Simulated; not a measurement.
# Re2Cu4O6, r2SCAN: a self-consistent calculation at fixed positions

Program: an electronic-structure code (development build), plane waves with its own PAW datasets. The cell is a known structure type with other elements put in, at an estimated volume. It was generated, and needn't be a real material.

## Input

Lengths are in Å, energies in eV and positions fractional. Keys for the starting density, mixing and convergence are left out.

```yaml
crystal:
  lattice:
    - [5.027567, 0.0, 0.0]
    - [-2.513784, 4.354002, 0.0]
    - [-2.513784, 1.451331, 4.985323]
  atoms:
    - { symbol: Re, position: [0.0, 0.0, 0.0] }
    - { symbol: Re, position: [0.5, 0.5, 0.5] }
    - { symbol: Cu, position: [0.312, 0.688, 0.936] }
    - { symbol: Cu, position: [0.812, 0.188, 0.436] }
    - { symbol: Cu, position: [0.169, 0.831, 0.507] }
    - { symbol: Cu, position: [0.669, 0.331, 0.007] }
    - { symbol: O, position: [0.8971, 0.7369, 0.7653] }
    - { symbol: O, position: [0.2631, 0.3949, 0.7653] }
    - { symbol: O, position: [0.6051, 0.1029, 0.7653] }
    - { symbol: O, position: [0.7631, 0.6029, 0.2653] }
    - { symbol: O, position: [0.1051, 0.2369, 0.2653] }
    - { symbol: O, position: [0.3971, 0.8949, 0.2653] }
kpoints:
  mp_grid: { grid: [4, 4, 4], shift: [0.0, 0.0, 0.0] }
magnetization:
  spin_polarized: false
scf:
  occupations: { method: methfessel_paxton, width: 0.0105 }
  lower_state_search: "off"
hamiltonian:
  pseudopotentials: { kind: paw }
  xc: r2scan
basis:
  ecutwfc: 500
```

## Result

- Free energy: -51686.0562 eV per cell, -4307.1714 eV per atom (its zero depends on the PAW datasets)
- Energy extrapolated to zero smearing: -51686.0562 eV per cell
- Valence electrons: 142
- k-points at the start of the run: 13
- Spin: not polarised

Electrons near each atom are the smooth valence density's integral over a sphere (radii in Å: Re 1.40, Cu 1.40, O 0.95). The spheres may overlap, only waves up to 11 Å⁻¹ are summed, and the values aren't ionic charges.

| Atom | Electrons |
|---|---|
| Re 1 | 14.10 |
| Re 2 | 14.10 |
| Cu 3 | 19.26 |
| Cu 4 | 19.26 |
| Cu 5 | 19.40 |
| Cu 6 | 19.40 |
| O 7 | 5.83 |
| O 8 | 5.83 |
| O 9 | 5.83 |
| O 10 | 5.83 |
| O 11 | 5.83 |
| O 12 | 5.83 |

Long-wave Fourier components of the smooth valence density, as its integral over the cell times exp(-iG·r), in electrons:

| h k l | d, Å | Re | Im |
|---|---|---|---|
| 0 1 1 | 3.763 | -17.3 | -5.67 |
| 1 0 -1 | 3.763 | -17.3 | 5.67 |
| 1 -1 0 | 3.763 | -17.3 | -5.67 |
| 0 1 -1 | 2.837 | 1.15 | 3.42 |
| 1 -1 -2 | 2.837 | 1.15 | 3.42 |
| 1 0 1 | 2.837 | 1.15 | -3.42 |
| 1 1 0 | 2.514 | 55.4 | 0.00 |
| 1 -2 -1 | 2.514 | 55.4 | 0.00 |
| 2 -1 -1 | 2.514 | 55.4 | 0.00 |
| 0 0 2 | 2.493 | 35.4 | 21.3 |
| 1 -2 -2 | 2.245 | 17.6 | 1.67 |
| 1 1 1 | 2.245 | -17.6 | 1.67 |
| 1 1 -1 | 2.245 | 17.6 | 1.67 |
| 1 -2 0 | 2.245 | -17.6 | 1.67 |

This state isn't known to be the ground state.
